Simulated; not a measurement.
# Ba2Si12, r2SCAN: a self-consistent calculation at fixed positions

Program: an electronic-structure code (development build), plane waves with its own PAW datasets. The cell matches entry 8103027 of the Crystallography Open Database, at 1.017 times its volume per atom.

## Input

Lengths are in Å, energies in eV and positions fractional. Keys for the starting density, mixing and convergence are left out.

```yaml
crystal:
  lattice:
    - [4.503507, 0.0, 0.0]
    - [2.251753, -5.21243, 0.0]
    - [0.0, 0.0, -12.029126]
  atoms:
    - { symbol: Ba, position: [0.27449, 0.45102, 0.75] }
    - { symbol: Ba, position: [0.72551, 0.54898, 0.25] }
    - { symbol: Si, position: [0.24696, 0.50608, 0.46261] }
    - { symbol: Si, position: [0.75304, 0.49392, 0.96261] }
    - { symbol: Si, position: [0.75304, 0.49392, 0.53739] }
    - { symbol: Si, position: [0.24696, 0.50608, 0.03739] }
    - { symbol: Si, position: [0.55896, 0.88208, 0.64682] }
    - { symbol: Si, position: [0.44104, 0.11792, 0.14682] }
    - { symbol: Si, position: [0.44104, 0.11792, 0.35318] }
    - { symbol: Si, position: [0.55896, 0.88208, 0.85318] }
    - { symbol: Si, position: [0.02354, 0.95292, 0.40181] }
    - { symbol: Si, position: [0.97646, 0.04708, 0.90181] }
    - { symbol: Si, position: [0.97646, 0.04708, 0.59819] }
    - { symbol: Si, position: [0.02354, 0.95292, 0.09819] }
kpoints:
  mp_grid: { grid: [4, 4, 2], shift: [0.0, 0.5, 0.0] }
magnetization:
  spin_polarized: false
scf:
  occupations: { method: fermi_dirac }
  lower_state_search: "off"
hamiltonian:
  pseudopotentials: { kind: paw }
  xc: r2scan
basis:
  ecutwfc: 500
```

## Result

- Free energy: -19598.8711 eV per cell, -1399.9194 eV per atom (its zero depends on the PAW datasets)
- Energy extrapolated to zero smearing: -19598.8040 eV per cell
- Valence electrons: 68
- k-points at the start of the run: 12
- Spin: not polarised

Electrons near each atom are the smooth valence density's integral over a sphere (radii in Å: Ba 1.40, Si 1.40). The spheres may overlap, only waves up to 11 Å⁻¹ are summed, and the values aren't ionic charges.

| Atom | Electrons |
|---|---|
| Ba 1 | 7.43 |
| Ba 2 | 7.43 |
| Si 3 | 3.48 |
| Si 4 | 3.48 |
| Si 5 | 3.48 |
| Si 6 | 3.48 |
| Si 7 | 3.43 |
| Si 8 | 3.43 |
| Si 9 | 3.43 |
| Si 10 | 3.43 |
| Si 11 | 3.40 |
| Si 12 | 3.40 |
| Si 13 | 3.40 |
| Si 14 | 3.40 |

Long-wave Fourier components of the smooth valence density, as its integral over the cell times exp(-iG·r), in electrons:

| h k l | d, Å | Re | Im |
|---|---|---|---|
| 0 0 2 | 6.015 | -3.42 | 0.00 |
| 0 1 0 | 5.212 | -5.31 | 0.00 |
| 0 1 1 | 4.783 | 0.25 | 0.00 |
| 0 1 -1 | 4.783 | -0.25 | 0.00 |
| 1 0 0 | 4.134 | -1.10 | 0.00 |
| 1 1 0 | 4.134 | -1.10 | 0.00 |
| 0 1 2 | 3.939 | 3.69 | 0.00 |
| 0 1 -2 | 3.939 | 3.69 | 0.00 |
| 1 0 1 | 3.910 | 5.40 | 0.00 |
| 1 0 -1 | 3.910 | -5.40 | 0.00 |
| 1 1 1 | 3.910 | -5.40 | 0.00 |
| 1 1 -1 | 3.910 | 5.40 | 0.00 |
| 1 0 2 | 3.407 | 4.81 | 0.00 |
| 1 0 -2 | 3.407 | 4.81 | 0.00 |

This state isn't known to be the ground state.
